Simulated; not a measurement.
# Ba2H2Br2, PBE: a self-consistent calculation at fixed positions

Program: an electronic-structure code (development build), plane waves with its own PAW datasets. The cell is a known structure type with other elements put in, at an estimated volume. It was generated, and needn't be a real material.

## Input

Lengths are in Å, energies in eV and positions fractional. Keys for the starting density, mixing and convergence are left out.

```yaml
crystal:
  lattice:
    - [4.559543, 0.0, 0.0]
    - [0.0, 4.559543, 0.0]
    - [0.0, 0.0, 7.429561]
  atoms:
    - { symbol: Ba, position: [0.0, 0.5, 0.19] }
    - { symbol: Ba, position: [0.5, 0.0, 0.81] }
    - { symbol: H, position: [0.0, 0.0, 0.0] }
    - { symbol: H, position: [0.5, 0.5, 0.0] }
    - { symbol: Br, position: [0.0, 0.5, 0.68] }
    - { symbol: Br, position: [0.5, 0.0, 0.32] }
kpoints:
  mp_grid: { grid: [4, 4, 3], shift: [0.0, 0.0, 0.0] }
magnetization:
  spin_polarized: false
scf:
  occupations: { method: fermi_dirac }
  lower_state_search: "off"
hamiltonian:
  pseudopotentials: { kind: paw }
  xc: pbe
basis:
  ecutwfc: 420
```

## Result

- Free energy: -17505.8185 eV per cell, -2917.6364 eV per atom (its zero depends on the PAW datasets)
- Energy extrapolated to zero smearing: -17505.8185 eV per cell
- Valence electrons: 36
- k-points at the start of the run: 12
- Spin: not polarised

Electrons near each atom are the smooth valence density's integral over a sphere (radii in Å: Ba 1.40, H 0.66, Br 1.40). The spheres may overlap, only waves up to 11 Å⁻¹ are summed, and the values aren't ionic charges.

| Atom | Electrons |
|---|---|
| Ba 1 | 7.34 |
| Ba 2 | 7.34 |
| H 3 | 0.64 |
| H 4 | 0.64 |
| Br 5 | 6.11 |
| Br 6 | 6.11 |

Long-wave Fourier components of the smooth valence density, as its integral over the cell times exp(-iG·r), in electrons:

| h k l | d, Å | Re | Im |
|---|---|---|---|
| 0 0 1 | 7.430 | 2.82 | 0.00 |
| 0 1 1 | 3.886 | 0.00 | 1.70 |
| 0 1 -1 | 3.886 | 0.00 | -1.70 |
| 1 0 1 | 3.886 | 0.00 | -1.70 |
| 1 0 -1 | 3.886 | 0.00 | 1.70 |
| 0 0 2 | 3.715 | -10.1 | 0.00 |
| 1 1 0 | 3.224 | -12.6 | 0.00 |
| 1 -1 0 | 3.224 | -12.6 | 0.00 |
| 1 1 1 | 2.958 | 1.60 | 0.00 |
| 1 1 -1 | 2.958 | 1.60 | 0.00 |
| 1 -1 1 | 2.958 | 1.60 | 0.00 |
| 1 -1 -1 | 2.958 | 1.60 | 0.00 |
| 0 1 2 | 2.880 | 0.00 | 8.45 |
| 0 1 -2 | 2.880 | 0.00 | -8.45 |

This state isn't known to be the ground state.
